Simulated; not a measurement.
# Pb4Te4Sc6, r2SCAN: a self-consistent calculation at fixed positions

Program: an electronic-structure code (development build), plane waves with its own PAW datasets. The cell is a known structure type with other elements put in, then strained and with its atoms displaced. It was generated, and needn't be a real material.

## Input

Lengths are in Å, energies in eV and positions fractional. Keys for the starting density, mixing and convergence are left out.

```yaml
crystal:
  lattice:
    - [8.929697, -0.135321, -0.188524]
    - [-0.093447, 6.056131, 0.109507]
    - [-0.1385, 0.1165, 6.803428]
  atoms:
    - { symbol: Pb, position: [0.245097, 0.76042, 0.808917] }
    - { symbol: Pb, position: [0.747556, 0.239557, 0.218257] }
    - { symbol: Pb, position: [0.250557, 0.259113, 0.271361] }
    - { symbol: Pb, position: [0.750968, 0.732711, 0.749449] }
    - { symbol: Te, position: [0.962659, 0.238751, 0.642457] }
    - { symbol: Te, position: [0.556183, 0.246603, 0.65765] }
    - { symbol: Te, position: [0.460976, 0.768671, 0.358333] }
    - { symbol: Te, position: [0.057908, 0.754765, 0.342177] }
    - { symbol: Sc, position: [0.255171, 0.248384, 0.776182] }
    - { symbol: Sc, position: [0.752304, 0.763762, 0.213207] }
    - { symbol: Sc, position: [0.011328, 0.992302, 0.986354] }
    - { symbol: Sc, position: [0.50577, 0.511026, 0.003223] }
    - { symbol: Sc, position: [0.500166, 0.999025, 0.992884] }
    - { symbol: Sc, position: [0.010462, 0.474829, 0.01857] }
kpoints:
  mp_grid: { grid: [2, 3, 3], shift: [0.5, 0.5, 0.0] }
magnetization:
  spin_polarized: false
scf:
  occupations: { method: gaussian, width: 0.0425 }
  lower_state_search: "off"
hamiltonian:
  pseudopotentials: { kind: paw }
  xc: r2scan
basis:
  ecutwfc: 500
```

## Result

- Free energy: -88512.2898 eV per cell, -6322.3064 eV per atom (its zero depends on the PAW datasets)
- Energy extrapolated to zero smearing: -88512.2837 eV per cell
- Valence electrons: 186
- k-points at the start of the run: 9
- Spin: not polarised

Electrons near each atom are the smooth valence density's integral over a sphere (radii in Å: Pb 1.40, Te 1.40, Sc 1.40). The spheres may overlap, only waves up to 11 Å⁻¹ are summed, and the values aren't ionic charges.

| Atom | Electrons |
|---|---|
| Pb 1 | 12.25 |
| Pb 2 | 12.19 |
| Pb 3 | 12.01 |
| Pb 4 | 12.02 |
| Te 5 | 14.23 |
| Te 6 | 14.21 |
| Te 7 | 14.18 |
| Te 8 | 14.22 |
| Sc 9 | 9.60 |
| Sc 10 | 9.59 |
| Sc 11 | 9.66 |
| Sc 12 | 9.57 |
| Sc 13 | 9.66 |
| Sc 14 | 9.56 |

Long-wave Fourier components of the smooth valence density, as its integral over the cell times exp(-iG·r), in electrons:

| h k l | d, Å | Re | Im |
|---|---|---|---|
| 1 0 0 | 8.921 | -0.02 | -1.30 |
| 0 0 1 | 6.796 | 13.9 | -0.36 |
| 0 1 0 | 6.051 | 3.97 | -0.44 |
| 1 0 -1 | 5.515 | -3.97 | 0.49 |
| 1 0 1 | 5.303 | 3.94 | -1.51 |
| 1 -1 0 | 5.078 | 1.73 | 0.92 |
| 1 1 0 | 4.941 | -2.50 | -1.82 |
| 0 1 1 | 4.598 | 14.7 | 3.82 |
| 2 0 0 | 4.460 | 15.8 | -7.69 |
| 0 1 -1 | 4.444 | -16.5 | 2.77 |
| 1 -1 -1 | 4.173 | 1.25 | -4.35 |
| 1 1 1 | 4.007 | -1.35 | 2.15 |
| 1 1 -1 | 3.986 | -6.62 | -0.72 |
| 1 -1 1 | 3.970 | 8.16 | 1.84 |

This state isn't known to be the ground state.
